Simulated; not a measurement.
# O3TiCd, HSE06: a self-consistent calculation at fixed positions

Program: an electronic-structure code (development build), plane waves with its own PAW datasets. The cell is a crystal's, with a point defect. It was generated, and needn't be a real material.

## Input

Lengths are in Å, energies in eV and positions fractional. Keys for the starting density, mixing and convergence are left out.

```yaml
crystal:
  lattice:
    - [3.597462, 0.011801, -0.025031]
    - [0.011801, 3.564275, 0.000142]
    - [-0.025031, 0.000142, 3.660836]
  atoms:
    - { symbol: O, position: [0.0276, 0.98901, 0.048516] }
    - { symbol: Ti, position: [0.518124, 0.473781, 0.462185], spin: 1.0 }
    - { symbol: O, position: [0.066996, 0.014774, 0.541371] }
    - { symbol: Cd, position: [0.5565, 0.032018, 0.009829] }
    - { symbol: O, position: [0.040534, 0.512214, 0.993885] }
kpoints:
  mp_grid: { grid: [5, 5, 5], shift: [0, 0, 0] }
magnetization:
  spin_polarized: true
scf:
  occupations: { method: gaussian, width: 0.0389 }
hamiltonian:
  pseudopotentials: { kind: paw }
  xc: hse06
basis:
  ecutwfc: 420
```

## Result

- Free energy: -12443.6203 eV per cell, -2488.7241 eV per atom (its zero depends on the PAW datasets)
- Energy extrapolated to zero smearing: -12443.6201 eV per cell
- Valence electrons: 50
- k-points at the start of the run: 63
- Spin: collinear
- Total spin moment of the cell: about 1.7 μB

Electrons near each atom are the smooth valence density's integral over a sphere (radii in Å: O 0.95, Ti 1.40, Cd 1.40). The spheres may overlap, only waves up to 11 Å⁻¹ are summed, and the values aren't ionic charges. The spin moments are the program's own, from other spheres that don't overlap.

| Atom | Electrons | Spin moment, μB |
|---|---|---|
| O 1 | 5.97 | 0.06 |
| Ti 2 | 10.95 | 1.21 |
| O 3 | 5.60 | -0.01 |
| Cd 4 | 20.22 | 0.05 |
| O 5 | 5.63 | 0.00 |

Long-wave Fourier components of the smooth valence density, as its integral over the cell times exp(-iG·r), in electrons:

| h k l | d, Å | Re | Im |
|---|---|---|---|
| 0 0 1 | 3.661 | 11.7 | -2.91 |
| 1 0 0 | 3.597 | -8.28 | 2.02 |
| 0 1 0 | 3.564 | 11.2 | -4.12 |
| 1 0 -1 | 2.584 | -1.74 | 1.26 |
| 0 1 1 | 2.554 | 13.5 | -0.01 |
| 0 1 -1 | 2.554 | 14.0 | -0.91 |
| 1 0 1 | 2.548 | -0.39 | 5.53 |
| 1 1 0 | 2.540 | -0.22 | 5.58 |
| 1 -1 0 | 2.523 | -2.05 | -1.41 |
| 1 1 -1 | 2.096 | -16.6 | 8.15 |
| 1 -1 -1 | 2.087 | -17.3 | 4.54 |
| 1 1 1 | 2.078 | -15.2 | 5.99 |
| 1 -1 1 | 2.068 | -17.5 | 2.83 |
| 0 0 2 | 1.830 | 19.1 | -1.82 |

This state isn't known to be the ground state. A hybrid can settle in a wrong state on a partly filled d or f shell, so these values are doubtful.
